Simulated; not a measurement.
# Tl4O6K2, PBEsol: a self-consistent calculation at fixed positions

Program: an electronic-structure code (development build), plane waves with its own PAW datasets. The cell is disordered. It was generated, and needn't be a real material.

## Input

Lengths are in Å, energies in eV and positions fractional. Keys for the starting density, mixing and convergence are left out.

```yaml
crystal:
  lattice:
    - [4.992597, 0.626436, -5.816045]
    - [0.306139, 5.836731, -0.956076]
    - [2.630195, 0.699092, 6.238438]
  atoms:
    - { symbol: Tl, position: [0.893785, 0.718343, 0.214529] }
    - { symbol: Tl, position: [0.565082, 0.126956, 0.224538] }
    - { symbol: Tl, position: [0.001756, 0.414037, 0.6288] }
    - { symbol: Tl, position: [0.249309, 0.158466, 0.401447] }
    - { symbol: O, position: [0.519443, 0.819657, 0.939768] }
    - { symbol: O, position: [0.116931, 0.413131, 0.044913] }
    - { symbol: O, position: [0.219008, 0.698623, 0.566652] }
    - { symbol: O, position: [0.661726, 0.515192, 0.275088] }
    - { symbol: O, position: [0.383076, 0.706498, 0.392049] }
    - { symbol: O, position: [0.350667, 0.143511, 0.811832] }
    - { symbol: K, position: [0.120879, 0.884641, 0.921557] }
    - { symbol: K, position: [0.637457, 0.370228, 0.781888] }
kpoints:
  mp_grid: { grid: [3, 3, 3], shift: [0.5, 0.0, 0.5] }
magnetization:
  spin_polarized: false
scf:
  occupations: { method: fermi_dirac, width: 0.0229 }
  lower_state_search: "off"
hamiltonian:
  pseudopotentials: { kind: paw }
  xc: pbesol
basis:
  ecutwfc: 420
```

## Result

- Free energy: -51564.7599 eV per cell, -4297.0633 eV per atom (its zero depends on the PAW datasets)
- Energy extrapolated to zero smearing: -51564.7524 eV per cell
- Valence electrons: 106
- k-points at the start of the run: 14
- Spin: not polarised

Electrons near each atom are the smooth valence density's integral over a sphere (radii in Å: Tl 1.40, O 0.95, K 1.40). The spheres may overlap, only waves up to 11 Å⁻¹ are summed, and the values aren't ionic charges.

| Atom | Electrons |
|---|---|
| Tl 1 | 11.16 |
| Tl 2 | 11.16 |
| Tl 3 | 11.17 |
| Tl 4 | 11.14 |
| O 5 | 5.25 |
| O 6 | 5.34 |
| O 7 | 5.27 |
| O 8 | 5.31 |
| O 9 | 5.21 |
| O 10 | 5.33 |
| K 11 | 7.83 |
| K 12 | 7.81 |

Long-wave Fourier components of the smooth valence density, as its integral over the cell times exp(-iG·r), in electrons:

| h k l | d, Å | Re | Im |
|---|---|---|---|
| 1 0 0 | 6.710 | -0.80 | -11.9 |
| 0 0 1 | 6.109 | -1.68 | -10.1 |
| 1 0 -1 | 6.027 | -12.1 | 3.33 |
| 0 1 0 | 5.734 | -5.63 | -2.89 |
| 1 1 0 | 5.020 | -16.3 | -4.31 |
| 1 1 -1 | 4.475 | -11.0 | -3.52 |
| 0 1 1 | 4.373 | 14.6 | 0.20 |
| 0 1 -1 | 4.011 | 0.89 | 9.13 |
| 1 -1 0 | 3.905 | -10.2 | -17.3 |
| 1 -1 -1 | 3.894 | 7.76 | 4.18 |
| 1 0 1 | 3.767 | 5.69 | 13.1 |
| 2 0 -1 | 3.709 | 6.28 | -13.8 |
| 2 1 -1 | 3.489 | 12.8 | -4.92 |
| 1 1 1 | 3.471 | 6.72 | 14.7 |

This state isn't known to be the ground state.
